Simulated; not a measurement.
# K2Se4Nb2, PBE: a self-consistent calculation at fixed positions

Program: an electronic-structure code (development build), plane waves with its own PAW datasets. The cell is disordered. It was generated, and needn't be a real material.

## Input

Lengths are in Å, energies in eV and positions fractional. Keys for the starting density, mixing and convergence are left out.

```yaml
crystal:
  lattice:
    - [6.582735, 0.686541, 0.414496]
    - [-0.268895, 5.943776, -0.455422]
    - [-0.354475, -0.415134, 5.171437]
  atoms:
    - { symbol: K, position: [0.707647, 0.433671, 0.027191] }
    - { symbol: K, position: [0.377848, 0.903399, 0.711822] }
    - { symbol: Se, position: [0.583385, 0.002392, 0.231164] }
    - { symbol: Se, position: [0.784984, 0.660471, 0.568133] }
    - { symbol: Se, position: [0.328192, 0.405502, 0.325543] }
    - { symbol: Se, position: [0.162655, 0.813556, 0.193974] }
    - { symbol: Nb, position: [0.916784, 0.085542, 0.548073] }
    - { symbol: Nb, position: [0.188895, 0.430788, 0.826531] }
kpoints:
  mp_grid: { grid: [3, 3, 4], shift: [0.5, 0.5, 0.5] }
magnetization:
  spin_polarized: false
scf:
  occupations: { method: fermi_dirac }
  lower_state_search: "off"
hamiltonian:
  pseudopotentials: { kind: paw }
  xc: pbe
basis:
  ecutwfc: 420
```

## Result

- Free energy: -34054.6564 eV per cell, -4256.8321 eV per atom (its zero depends on the PAW datasets)
- Energy extrapolated to zero smearing: -34054.5037 eV per cell
- Valence electrons: 108
- k-points at the start of the run: 18
- Spin: not polarised

Electrons near each atom are the smooth valence density's integral over a sphere (radii in Å: K 1.40, Se 1.40, Nb 1.40). The spheres may overlap, only waves up to 11 Å⁻¹ are summed, and the values aren't ionic charges.

| Atom | Electrons |
|---|---|
| K 1 | 7.96 |
| K 2 | 8.00 |
| Se 3 | 14.95 |
| Se 4 | 14.93 |
| Se 5 | 14.93 |
| Se 6 | 14.95 |
| Nb 7 | 11.02 |
| Nb 8 | 11.11 |

Long-wave Fourier components of the smooth valence density, as its integral over the cell times exp(-iG·r), in electrons:

| h k l | d, Å | Re | Im |
|---|---|---|---|
| 1 0 0 | 6.622 | -2.49 | -6.38 |
| 0 1 0 | 5.890 | -0.78 | 8.45 |
| 0 0 1 | 5.139 | -12.2 | -15.7 |
| 1 1 0 | 4.519 | -6.91 | 12.0 |
| 1 -1 0 | 4.291 | -0.64 | 2.27 |
| 0 1 -1 | 4.201 | -4.39 | 6.44 |
| 1 0 -1 | 4.071 | 2.73 | -22.6 |
| 1 0 1 | 4.049 | -12.7 | 2.35 |
| 1 1 -1 | 3.617 | -13.0 | 8.38 |
| 0 1 1 | 3.610 | -2.22 | -12.3 |
| 1 -1 1 | 3.482 | -23.1 | 1.45 |
| 2 0 0 | 3.311 | -22.4 | -2.01 |
| 1 1 1 | 3.208 | 26.5 | -9.43 |
| 1 -1 -1 | 3.133 | -14.4 | -12.0 |

This state isn't known to be the ground state.
